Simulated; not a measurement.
# DyAu, a composed functional: a self-consistent calculation at fixed positions

Program: an electronic-structure code (development build), plane waves with its own PAW datasets. The cell matches entry 1510119 of the Crystallography Open Database, at 0.986 times its volume per atom.

## Input

Lengths are in Å, energies in eV and positions fractional. Keys for the starting density, mixing and convergence are left out.

```yaml
crystal:
  lattice:
    - [3.538135, 0.0, 0.0]
    - [0.0, 3.538135, 0.0]
    - [0.0, 0.0, 3.538135]
  atoms:
    - { symbol: Dy, position: [0.5, 0.5, 0.5], spin: 5.0 }
    - { symbol: Au, position: [0.0, 0.0, 0.0] }
kpoints:
  mp_grid: { grid: [3, 3, 3], shift: [0, 0, 0] }
magnetization:
  spin_polarized: true
scf:
  occupations: { method: fermi_dirac }
hamiltonian:
  pseudopotentials: { kind: paw }
  xc:
    exchange: hjs_pbesol
    correlation: pbesol
    exx: { coeff: 0.23, omega: 0.167 }
basis:
  ecutwfc: 420
```

## Result

The hybrid ran on the mesh above. Its free energy and density were then corrected to a 5×5×5 mesh, by adding the change that a PBEsol run showed between the two meshes.

- Free energy: -23568.5890 eV per cell, -11784.2945 eV per atom (its zero depends on the PAW datasets)
- Valence electrons: 39
- Spin: collinear
- Total spin moment of the cell: about 4.9 μB

Electrons near each atom are the smooth valence density's integral over a sphere (radii in Å: Dy 1.40, Au 1.40). The spheres may overlap, only waves up to 11 Å⁻¹ are summed, and the values aren't ionic charges. The spin moments are the program's own, from other spheres that don't overlap.

| Atom | Electrons | Spin moment, μB |
|---|---|---|
| Dy 1 | 17.74 | 5.18 |
| Au 2 | 17.99 | 0.09 |

Long-wave Fourier components of the smooth valence density, as its integral over the cell times exp(-iG·r), in electrons:

| h k l | d, Å | Re | Im |
|---|---|---|---|
| 0 0 1 | 3.538 | -0.51 | 0.00 |
| 0 1 0 | 3.538 | -0.52 | 0.00 |
| 1 0 0 | 3.538 | -0.52 | 0.00 |
| 0 1 1 | 2.502 | 20.5 | 0.00 |
| 0 1 -1 | 2.502 | 20.5 | 0.00 |
| 1 0 1 | 2.502 | 20.5 | 0.00 |
| 1 0 -1 | 2.502 | 20.5 | 0.00 |
| 1 1 0 | 2.502 | 20.5 | 0.00 |
| 1 -1 0 | 2.502 | 20.4 | 0.00 |
| 1 1 1 | 2.043 | -1.60 | 0.00 |
| 1 1 -1 | 2.043 | -1.60 | 0.00 |
| 1 -1 1 | 2.043 | -1.61 | 0.00 |
| 1 -1 -1 | 2.043 | -1.61 | 0.00 |
| 0 0 2 | 1.769 | 12.8 | 0.00 |

This state isn't known to be the ground state. An open f shell has many self-consistent states, and a run often ends in a higher one.
